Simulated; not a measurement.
# TiAl7P8, PBE: a self-consistent calculation at fixed positions

Program: an electronic-structure code (development build), plane waves with its own PAW datasets. The cell is a crystal's, with a point defect. It was generated, and needn't be a real material.

## Input

Lengths are in Å, energies in eV and positions fractional. Keys for the starting density, mixing and convergence are left out.

```yaml
crystal:
  lattice:
    - [0.0, 5.48522971, 5.48522971]
    - [5.48522971, 0.0, 5.48522971]
    - [5.48522971, 5.48522971, 0.0]
  atoms:
    - { symbol: Ti, position: [0.0, 0.0, 0.0], spin: 1.0 }
    - { symbol: Al, position: [0.0, 0.0, 0.5] }
    - { symbol: Al, position: [0.0, 0.5, 0.0] }
    - { symbol: Al, position: [0.0, 0.5, 0.5] }
    - { symbol: Al, position: [0.5, 0.0, 0.0] }
    - { symbol: Al, position: [0.5, 0.0, 0.5] }
    - { symbol: Al, position: [0.5, 0.5, 0.0] }
    - { symbol: Al, position: [0.5, 0.5, 0.5] }
    - { symbol: P, position: [0.125, 0.125, 0.125] }
    - { symbol: P, position: [0.125, 0.125, 0.625] }
    - { symbol: P, position: [0.125, 0.625, 0.125] }
    - { symbol: P, position: [0.125, 0.625, 0.625] }
    - { symbol: P, position: [0.625, 0.125, 0.125] }
    - { symbol: P, position: [0.625, 0.125, 0.625] }
    - { symbol: P, position: [0.625, 0.625, 0.125] }
    - { symbol: P, position: [0.625, 0.625, 0.625] }
kpoints:
  mp_grid: { grid: [3, 3, 3], shift: [0.0, 0.0, 0.0] }
magnetization:
  spin_polarized: true
scf:
  occupations: { method: gaussian, width: 0.0481 }
hamiltonian:
  pseudopotentials: { kind: paw }
  xc: pbe
basis:
  ecutwfc: 420
```

## Result

- Free energy: -12316.6503 eV per cell, -769.7906 eV per atom (its zero depends on the PAW datasets)
- Energy extrapolated to zero smearing: -12316.6441 eV per cell
- Valence electrons: 73
- k-points at the start of the run: 4
- Spin: collinear
- Total spin moment of the cell: about 1.0 μB

Electrons near each atom are the smooth valence density's integral over a sphere (radii in Å: Ti 1.40, Al 1.40, P 1.39). The spheres may overlap, only waves up to 11 Å⁻¹ are summed, and the values aren't ionic charges. The spin moments are the program's own, from other spheres that don't overlap.

| Atom | Electrons | Spin moment, μB |
|---|---|---|
| Ti 1 | 11.10 | 0.62 |
| Al 2 | 2.29 | 0.01 |
| Al 3 | 2.29 | 0.01 |
| Al 4 | 2.29 | 0.01 |
| Al 5 | 2.29 | 0.01 |
| Al 6 | 2.29 | 0.01 |
| Al 7 | 2.29 | 0.01 |
| Al 8 | 2.30 | 0.00 |
| P 9 | 4.79 | -0.01 |
| P 10 | 4.79 | -0.01 |
| P 11 | 4.79 | -0.01 |
| P 12 | 4.75 | 0.00 |
| P 13 | 4.79 | -0.01 |
| P 14 | 4.75 | 0.00 |
| P 15 | 4.75 | 0.00 |
| P 16 | 4.75 | 0.00 |

Long-wave Fourier components of the smooth valence density, as its integral over the cell times exp(-iG·r), in electrons:

| h k l | d, Å | Re | Im |
|---|---|---|---|
| 0 1 0 | 6.334 | 8.42 | -0.01 |
| 1 0 0 | 6.334 | 8.42 | -0.01 |
| 1 1 1 | 6.334 | 8.42 | 0.01 |
| 0 0 1 | 6.334 | 8.42 | -0.01 |
| 0 1 1 | 5.485 | 8.23 | 0.00 |
| 1 0 1 | 5.485 | 8.23 | 0.00 |
| 1 1 0 | 5.485 | 8.23 | 0.00 |
| 1 -1 0 | 3.879 | 7.61 | 0.00 |
| 1 2 1 | 3.879 | 7.61 | 0.00 |
| 2 1 1 | 3.879 | 7.61 | 0.00 |
| 0 1 -1 | 3.879 | 7.61 | 0.00 |
| 1 0 -1 | 3.879 | 7.61 | 0.00 |
| 1 1 2 | 3.879 | 7.61 | 0.00 |
| 0 2 1 | 3.308 | 7.15 | 0.01 |

This state isn't known to be the ground state.
